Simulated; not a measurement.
# Tm2Ga6, PBE: a self-consistent calculation at fixed positions

Program: an electronic-structure code (development build), plane waves with its own PAW datasets. The cell matches entry 4001870 of the Crystallography Open Database, at 1.048 times its volume per atom.

## Input

Lengths are in Å, energies in eV and positions fractional. Keys for the starting density, mixing and convergence are left out.

```yaml
crystal:
  lattice:
    - [4.26901518, 0.0, 4.26901518]
    - [0.0, 4.26901518, 0.0]
    - [4.26901518, 0.0, -4.26901518]
  atoms:
    - { symbol: Tm, position: [0.0, 0.0, 0.0], spin: 2.0 }
    - { symbol: Tm, position: [0.5, 0.0, 0.5], spin: -2.0 }
    - { symbol: Ga, position: [0.25, 0.5, 0.75], spin: 0.0 }
    - { symbol: Ga, position: [0.75, 0.5, 0.25], spin: 0.0 }
    - { symbol: Ga, position: [0.0, 0.0, 0.5], spin: 0.0 }
    - { symbol: Ga, position: [0.5, 0.0, 0.0], spin: 0.0 }
    - { symbol: Ga, position: [0.25, 0.5, 0.25], spin: 0.0 }
    - { symbol: Ga, position: [0.75, 0.5, 0.75], spin: 0.0 }
kpoints:
  mp_grid: { grid: [3, 4, 3], shift: [0.0, 0.5, 0.0] }
magnetization:
  spin_polarized: true
scf:
  occupations: { method: fermi_dirac }
hamiltonian:
  pseudopotentials: { kind: paw }
  xc: pbe
basis:
  ecutwfc: 420
```

## Result

- Free energy: -48525.0597 eV per cell, -6065.6325 eV per atom (its zero depends on the PAW datasets)
- Energy extrapolated to zero smearing: -48524.8165 eV per cell
- Valence electrons: 124
- k-points at the start of the run: 18 (the crystal's symmetry wasn't imposed)
- Spin: collinear
- Total spin moment of the cell: about 0.0 μB

Electrons near each atom are the smooth valence density's integral over a sphere (radii in Å: Tm 1.40, Ga 1.40). The spheres may overlap, only waves up to 11 Å⁻¹ are summed, and the values aren't ionic charges. The spin moments are the program's own, from other spheres that don't overlap.

| Atom | Electrons | Spin moment, μB |
|---|---|---|
| Tm 1 | 20.85 | 1.34 |
| Tm 2 | 20.85 | -1.34 |
| Ga 3 | 11.84 | 0.00 |
| Ga 4 | 11.84 | 0.00 |
| Ga 5 | 11.83 | 0.00 |
| Ga 6 | 11.83 | 0.00 |
| Ga 7 | 11.84 | 0.00 |
| Ga 8 | 11.84 | 0.00 |

Long-wave Fourier components of the smooth valence density, as its integral over the cell times exp(-iG·r), in electrons:

| h k l | d, Å | Re | Im |
|---|---|---|---|
| 0 1 0 | 4.269 | 15.9 | 0.00 |
| 1 0 1 | 4.269 | 16.0 | 0.00 |
| 1 0 -1 | 4.269 | 16.0 | 0.00 |
| 0 0 2 | 3.019 | 13.3 | 0.00 |
| 1 1 1 | 3.019 | 13.3 | 0.00 |
| 1 1 -1 | 3.019 | 13.3 | 0.00 |
| 1 -1 1 | 3.019 | 13.3 | 0.00 |
| 1 -1 -1 | 3.019 | 13.3 | 0.00 |
| 2 0 0 | 3.019 | 13.3 | 0.00 |
| 0 1 2 | 2.465 | 75.8 | 0.00 |
| 0 1 -2 | 2.465 | 75.8 | 0.00 |
| 2 1 0 | 2.465 | 75.8 | 0.00 |
| 2 -1 0 | 2.465 | 75.8 | 0.00 |
| 0 2 0 | 2.135 | 68.2 | 0.00 |

This state isn't known to be the ground state. An open f shell has many self-consistent states, and a run often ends in a higher one.
